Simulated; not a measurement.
# Ga4Ni2Y2, LDA +U: a self-consistent calculation at fixed positions

Program: an electronic-structure code (development build), plane waves with its own PAW datasets. The cell is strained, with displaced atoms. It was generated, and needn't be a real material.

## Input

Lengths are in Å, energies in eV and positions fractional. Keys for the starting density, mixing and convergence are left out.

```yaml
crystal:
  lattice:
    - [4.12554, -0.02648, 0.080258]
    - [2.094981, -5.034216, 0.078428]
    - [-0.128614, 0.050456, -6.675156]
  atoms:
    - { symbol: Ga, position: [0.349843, 0.255147, 0.928792] }
    - { symbol: Ga, position: [0.647632, 0.704627, 0.460799] }
    - { symbol: Ga, position: [0.647234, 0.723519, 0.04635] }
    - { symbol: Ga, position: [0.31995, 0.267141, 0.570189] }
    - { symbol: Ni, position: [0.858093, 0.405346, 0.763597], spin: 2, spin_axis: [-0.10719, -0.94846, -0.29821] }
    - { symbol: Ni, position: [0.196516, 0.60865, 0.253707], spin: 2, spin_axis: [-0.26588, 0.24822, 0.9315] }
    - { symbol: "Y", position: [0.07872, 0.830297, 0.748808] }
    - { symbol: "Y", position: [0.93284, 0.141026, 0.24431] }
kpoints:
  mp_grid: { grid: [5, 4, 3], shift: [0.0, 0.0, 0.5] }
magnetization:
  noncollinear: true
  spin_orbit: false
scf:
  occupations: { method: fermi_dirac, width: 0.1195 }
hamiltonian:
  pseudopotentials: { kind: paw }
  xc: lda
  hubbard:
    projectors: all-electron-ortho-atomic
    sites: [{ species: Ni, l: d, u: 3.26, j: 0.82 }]
basis:
  ecutwfc: 420
```

## Result

- Free energy: -33867.9987 eV per cell, -4233.4998 eV per atom (its zero depends on the PAW datasets)
- Energy extrapolated to zero smearing: -33867.9121 eV per cell
- Valence electrons: 110
- k-points at the start of the run: 60
- Spin: spinor wavefunctions, with every site's spin moment under 0.01 μB

Electrons near each atom are the smooth valence density's integral over a sphere (radii in Å: Ga 1.40, Ni 1.38, Y 1.40). The spheres may overlap, only waves up to 11 Å⁻¹ are summed, and the values aren't ionic charges.

| Atom | Electrons |
|---|---|
| Ga 1 | 12.41 |
| Ga 2 | 12.19 |
| Ga 3 | 12.20 |
| Ga 4 | 12.31 |
| Ni 5 | 18.10 |
| Ni 6 | 17.73 |
| Y 7 | 8.98 |
| Y 8 | 8.93 |

Eigenvalues of the Hubbard occupation matrices (spin and orbital together):

- Ni 5 3d: 0.85 0.85 0.89 0.89 0.90 0.90 0.92 0.92 0.93 0.93
- Ni 6 3d: 0.85 0.85 0.88 0.88 0.91 0.91 0.91 0.91 0.93 0.93

Long-wave Fourier components of the smooth valence density, as its integral over the cell times exp(-iG·r), in electrons:

| h k l | d, Å | Re | Im |
|---|---|---|---|
| 0 0 1 | 6.671 | 1.15 | 3.88 |
| 0 1 0 | 5.020 | -23.6 | 1.46 |
| 0 1 -1 | 4.040 | -19.9 | 0.14 |
| 0 1 1 | 3.983 | 22.3 | -2.30 |
| 1 1 0 | 3.831 | -14.6 | -4.23 |
| 1 0 0 | 3.797 | 3.78 | -4.14 |
| 1 1 -1 | 3.383 | -13.7 | 9.91 |
| 1 0 -1 | 3.344 | 7.84 | -0.85 |
| 0 0 2 | 3.335 | -11.6 | 1.95 |
| 1 1 1 | 3.264 | 13.2 | -9.91 |
| 1 0 1 | 3.259 | -8.89 | 5.08 |
| 0 1 -2 | 2.797 | 9.97 | 4.52 |
| 0 1 2 | 2.759 | 13.0 | -0.38 |
| 1 2 0 | 2.614 | 8.89 | 10.2 |

This state isn't known to be the ground state.
